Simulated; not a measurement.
# AlTl, PBE: a self-consistent calculation at fixed positions

Program: an electronic-structure code (development build), plane waves with its own PAW datasets. The cell is a known structure type with other elements put in, then strained and with its atoms displaced. It was generated, and needn't be a real material.

## Input

Lengths are in Å, energies in eV and positions fractional. Keys for the starting density, mixing and convergence are left out.

```yaml
crystal:
  lattice:
    - [0.0011, 2.785396, 2.785633]
    - [2.78876, -0.003313, 2.790046]
    - [2.787153, 2.788202, -0.001706]
  atoms:
    - { symbol: Al, position: [0.491188, 0.505546, 0.51584] }
    - { symbol: Tl, position: [0.011666, 0.965838, 0.01238] }
kpoints:
  mp_grid: { grid: [6, 6, 6], shift: [0.0, 0.0, 0.0] }
magnetization:
  spin_polarized: false
scf:
  occupations: { method: fermi_dirac }
  lower_state_search: "off"
hamiltonian:
  pseudopotentials: { kind: paw }
  xc: pbe
basis:
  ecutwfc: 420
```

## Result

- Free energy: -11980.6353 eV per cell, -5990.3176 eV per atom (its zero depends on the PAW datasets)
- Energy extrapolated to zero smearing: -11980.6157 eV per cell
- Valence electrons: 16
- k-points at the start of the run: 112
- Spin: not polarised

Electrons near each atom are the smooth valence density's integral over a sphere (radii in Å: Al 1.40, Tl 1.40). The spheres may overlap, only waves up to 11 Å⁻¹ are summed, and the values aren't ionic charges.

| Atom | Electrons |
|---|---|
| Al 1 | 2.04 |
| Tl 2 | 11.49 |

Long-wave Fourier components of the smooth valence density, as its integral over the cell times exp(-iG·r), in electrons:

| h k l | d, Å | Re | Im |
|---|---|---|---|
| 0 1 0 | 3.223 | 6.62 | 1.61 |
| 0 0 1 | 3.221 | 6.77 | -0.51 |
| 1 1 1 | 3.218 | 6.77 | 0.53 |
| 1 0 0 | 3.216 | 6.76 | -0.58 |
| 1 1 0 | 2.789 | 6.55 | 0.89 |
| 1 0 1 | 2.788 | 6.54 | -0.96 |
| 0 1 1 | 2.787 | 6.54 | 0.82 |
| 0 1 -1 | 1.974 | 3.38 | 1.04 |
| 1 2 1 | 1.972 | 3.39 | 1.01 |
| 1 -1 0 | 1.972 | 3.38 | -1.04 |
| 1 1 2 | 1.971 | 3.53 | -0.03 |
| 1 0 -1 | 1.970 | 3.52 | 0.00 |
| 2 1 1 | 1.970 | 3.52 | -0.03 |
| 1 2 0 | 1.683 | 2.55 | 0.92 |

This state isn't known to be the ground state.
